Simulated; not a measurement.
# Ga4Au4Ca4, PBE: a self-consistent calculation at fixed positions

Program: an electronic-structure code (development build), plane waves with its own PAW datasets. The cell is strained, with displaced atoms. It was generated, and needn't be a real material.

## Input

Lengths are in Å, energies in eV and positions fractional. Keys for the starting density, mixing and convergence are left out.

```yaml
crystal:
  lattice:
    - [7.283446, 0.115995, 0.147037]
    - [0.07235, 4.475175, -0.01455]
    - [0.156143, -0.024773, 7.604856]
  atoms:
    - { symbol: Ga, position: [0.17331, 0.249861, 0.083541] }
    - { symbol: Ga, position: [0.325567, 0.74276, 0.588364] }
    - { symbol: Ga, position: [0.690948, 0.243943, 0.419815] }
    - { symbol: Ga, position: [0.820373, 0.758138, 0.919292] }
    - { symbol: Au, position: [0.29492, 0.257824, 0.412367] }
    - { symbol: Au, position: [0.226758, 0.745911, 0.906649] }
    - { symbol: Au, position: [0.798732, 0.248495, 0.095253] }
    - { symbol: Au, position: [0.690784, 0.760415, 0.60134] }
    - { symbol: Ca, position: [0.999998, 0.252214, 0.699799] }
    - { symbol: Ca, position: [0.494449, 0.752009, 0.194166] }
    - { symbol: Ca, position: [0.51412, 0.259032, 0.807539] }
    - { symbol: Ca, position: [0.000261, 0.768371, 0.302554] }
kpoints:
  mp_grid: { grid: [3, 4, 3], shift: [0.5, 0.5, 0.5] }
magnetization:
  spin_polarized: false
scf:
  occupations: { method: fermi_dirac }
  lower_state_search: "off"
hamiltonian:
  pseudopotentials: { kind: paw }
  xc: pbe
basis:
  ecutwfc: 420
```

## Result

- Free energy: -75005.1028 eV per cell, -6250.4252 eV per atom (its zero depends on the PAW datasets)
- Energy extrapolated to zero smearing: -75005.0093 eV per cell
- Valence electrons: 168
- k-points at the start of the run: 18
- Spin: not polarised

Electrons near each atom are the smooth valence density's integral over a sphere (radii in Å: Ga 1.40, Au 1.40, Ca 1.40). The spheres may overlap, only waves up to 11 Å⁻¹ are summed, and the values aren't ionic charges.

| Atom | Electrons |
|---|---|
| Ga 1 | 12.10 |
| Ga 2 | 12.19 |
| Ga 3 | 12.12 |
| Ga 4 | 12.12 |
| Au 5 | 17.94 |
| Au 6 | 17.99 |
| Au 7 | 18.00 |
| Au 8 | 18.00 |
| Ca 9 | 8.50 |
| Ca 10 | 8.51 |
| Ca 11 | 8.55 |
| Ca 12 | 8.49 |

Long-wave Fourier components of the smooth valence density, as its integral over the cell times exp(-iG·r), in electrons:

| h k l | d, Å | Re | Im |
|---|---|---|---|
| 0 0 1 | 7.600 | 0.79 | 1.44 |
| 1 0 0 | 7.276 | -2.50 | 0.06 |
| 1 0 1 | 5.366 | 20.8 | -3.27 |
| 1 0 -1 | 5.152 | 20.8 | 3.78 |
| 0 1 0 | 4.473 | 0.90 | -0.09 |
| 0 1 -1 | 3.868 | 26.3 | 1.81 |
| 1 1 0 | 3.867 | 3.06 | -1.58 |
| 0 1 1 | 3.843 | -26.6 | 0.17 |
| 0 0 2 | 3.800 | 20.4 | -1.45 |
| 1 -1 0 | 3.757 | -0.79 | 7.90 |
| 2 0 0 | 3.638 | -45.1 | 2.15 |
| 1 1 1 | 3.468 | 12.3 | -2.02 |
| 1 0 2 | 3.426 | 14.6 | -1.40 |
| 1 1 -1 | 3.425 | 10.5 | -1.20 |

This state isn't known to be the ground state.
